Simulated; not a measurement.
# RuK2F6, PBE +U with spin-orbit coupling: a self-consistent calculation at fixed positions

Program: an electronic-structure code (development build), plane waves with its own PAW datasets. The cell is a known structure type with other elements put in, at an estimated volume. It was generated, and needn't be a real material.

## Input

Lengths are in Å, energies in eV and positions fractional. Keys for the starting density, mixing and convergence are left out.

```yaml
crystal:
  lattice:
    - [0.0, 4.14939074, 4.14939074]
    - [4.14939074, 0.0, 4.14939074]
    - [4.14939074, 4.14939074, 0.0]
  atoms:
    - { symbol: Ru, position: [0.0, 0.0, 0.0] }
    - { symbol: K, position: [0.25, 0.25, 0.25] }
    - { symbol: K, position: [0.75, 0.75, 0.75] }
    - { symbol: F, position: [0.766016074, 0.233983926, 0.233983926] }
    - { symbol: F, position: [0.233983926, 0.766016074, 0.766016074] }
    - { symbol: F, position: [0.233983926, 0.766016074, 0.233983926] }
    - { symbol: F, position: [0.766016074, 0.233983926, 0.766016074] }
    - { symbol: F, position: [0.233983926, 0.233983926, 0.766016074] }
    - { symbol: F, position: [0.766016074, 0.766016074, 0.233983926] }
kpoints:
  mp_grid: { grid: [4, 4, 4], shift: [0.0, 0.0, 0.0] }
magnetization:
  noncollinear: true
  spin_orbit: true
scf:
  occupations: { method: fermi_dirac, width: 0.0131 }
hamiltonian:
  pseudopotentials: { kind: paw_fr }
  xc: pbe
  hubbard:
    projectors: all-electron-ortho-atomic
    sites: [{ species: Ru, l: d, u_eff: 2.06 }]
basis:
  ecutwfc: 420
```

## Result

- Free energy: -13808.4647 eV per cell, -1534.2739 eV per atom (its zero depends on the PAW datasets)
- Energy extrapolated to zero smearing: -13808.4647 eV per cell
- Valence electrons: 76
- k-points at the start of the run: 8
- Spin: spinor wavefunctions, with every site's spin moment under 0.01 μB

Electrons near each atom are the smooth valence density's integral over a sphere (radii in Å: Ru 1.40, K 1.40, F 0.96). The spheres may overlap, only waves up to 11 Å⁻¹ are summed, and the values aren't ionic charges.

| Atom | Electrons |
|---|---|
| Ru 1 | 15.72 |
| K 2 | 7.81 |
| K 3 | 7.81 |
| F 4 | 6.69 |
| F 5 | 6.69 |
| F 6 | 6.69 |
| F 7 | 6.69 |
| F 8 | 6.69 |
| F 9 | 6.69 |

Eigenvalues of the Hubbard occupation matrices (spin and orbital together):

- Ru 1 4d: 0.29 0.29 0.37 0.37 0.37 0.37 0.99 0.99 0.99 0.99

Long-wave Fourier components of the smooth valence density, as the integral over the cell of the density times exp(-iG·r), in electrons:

| h k l | d, Å | Re | Im |
|---|---|---|---|
| 0 0 1 | 4.791 | 16.3 | 0.00 |
| 0 1 0 | 4.791 | 16.3 | 0.00 |
| 1 0 0 | 4.791 | 16.3 | 0.00 |
| 1 1 1 | 4.791 | 16.3 | 0.00 |
| 0 1 1 | 4.149 | 11.7 | 0.00 |
| 1 0 1 | 4.149 | 11.7 | 0.00 |
| 1 1 0 | 4.149 | 11.7 | 0.00 |
| 0 1 -1 | 2.934 | 8.75 | 0.00 |
| 1 0 -1 | 2.934 | 8.75 | 0.00 |
| 1 1 2 | 2.934 | 8.75 | 0.00 |
| 1 -1 0 | 2.934 | 8.75 | 0.00 |
| 1 2 1 | 2.934 | 8.75 | 0.00 |
| 2 1 1 | 2.934 | 8.75 | 0.00 |
| 0 1 2 | 2.502 | 6.92 | 0.00 |

A later search on this cell and these settings reached a state 49 meV per atom lower, so the state above isn't the ground state.
